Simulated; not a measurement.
# Rh4Sn4, PBE: a self-consistent calculation at fixed positions

Program: an electronic-structure code (development build), plane waves with its own PAW datasets. The cell is disordered. It was generated, and needn't be a real material.

## Input

Lengths are in Å, energies in eV and positions fractional. Keys for the starting density, mixing and convergence are left out.

```yaml
crystal:
  lattice:
    - [6.142172, 0.841622, -0.372031]
    - [-1.122885, 4.082695, -0.147829]
    - [-0.138943, -0.765286, 5.472863]
  atoms:
    - { symbol: Rh, position: [0.748245, 0.324563, 0.713468] }
    - { symbol: Rh, position: [0.805121, 0.966472, 0.291598] }
    - { symbol: Rh, position: [0.095025, 0.564728, 0.289504] }
    - { symbol: Rh, position: [0.542242, 0.818033, 0.846092] }
    - { symbol: Sn, position: [0.155125, 0.483611, 0.781005] }
    - { symbol: Sn, position: [0.365591, 0.19227, 0.474958] }
    - { symbol: Sn, position: [0.18577, 0.035425, 0.034296] }
    - { symbol: Sn, position: [0.577766, 0.387567, 0.131939] }
kpoints:
  mp_grid: { grid: [3, 4, 4], shift: [0.0, 0.0, 0.5] }
magnetization:
  spin_polarized: false
scf:
  occupations: { method: fermi_dirac }
  lower_state_search: "off"
hamiltonian:
  pseudopotentials: { kind: paw }
  xc: pbe
basis:
  ecutwfc: 420
```

## Result

- Free energy: -49702.7154 eV per cell, -6212.8394 eV per atom (its zero depends on the PAW datasets)
- Energy extrapolated to zero smearing: -49702.6131 eV per cell
- Valence electrons: 124
- k-points at the start of the run: 24
- Spin: not polarised

Electrons near each atom are the smooth valence density's integral over a sphere (radii in Å: Rh 1.40, Sn 1.40). The spheres may overlap, only waves up to 11 Å⁻¹ are summed, and the values aren't ionic charges.

| Atom | Electrons |
|---|---|
| Rh 1 | 16.44 |
| Rh 2 | 16.27 |
| Rh 3 | 16.39 |
| Rh 4 | 16.48 |
| Sn 5 | 12.86 |
| Sn 6 | 12.73 |
| Sn 7 | 12.88 |
| Sn 8 | 12.70 |

Long-wave Fourier components of the smooth valence density, as the integral over the cell of the density times exp(-iG·r), in electrons:

| h k l | d, Å | Re | Im |
|---|---|---|---|
| 1 0 0 | 6.109 | -4.22 | 0.57 |
| 0 0 1 | 5.412 | 7.48 | -3.49 |
| 1 0 -1 | 4.332 | -3.21 | 10.8 |
| 0 1 0 | 4.135 | -4.04 | -11.2 |
| 1 0 1 | 3.818 | -7.51 | -15.0 |
| 1 -1 0 | 3.688 | -9.73 | 2.87 |
| 0 1 -1 | 3.608 | -0.44 | 17.5 |
| 1 1 0 | 3.210 | -5.27 | 10.1 |
| 1 -1 1 | 3.171 | -3.92 | -12.8 |
| 2 0 0 | 3.054 | -11.0 | -21.2 |
| 1 1 -1 | 3.047 | -16.3 | -14.9 |
| 0 1 1 | 3.037 | 5.51 | 0.94 |
| 1 -1 -1 | 2.938 | 12.5 | 14.6 |
| 2 0 -1 | 2.817 | 2.67 | -17.5 |

This state isn't known to be the ground state.
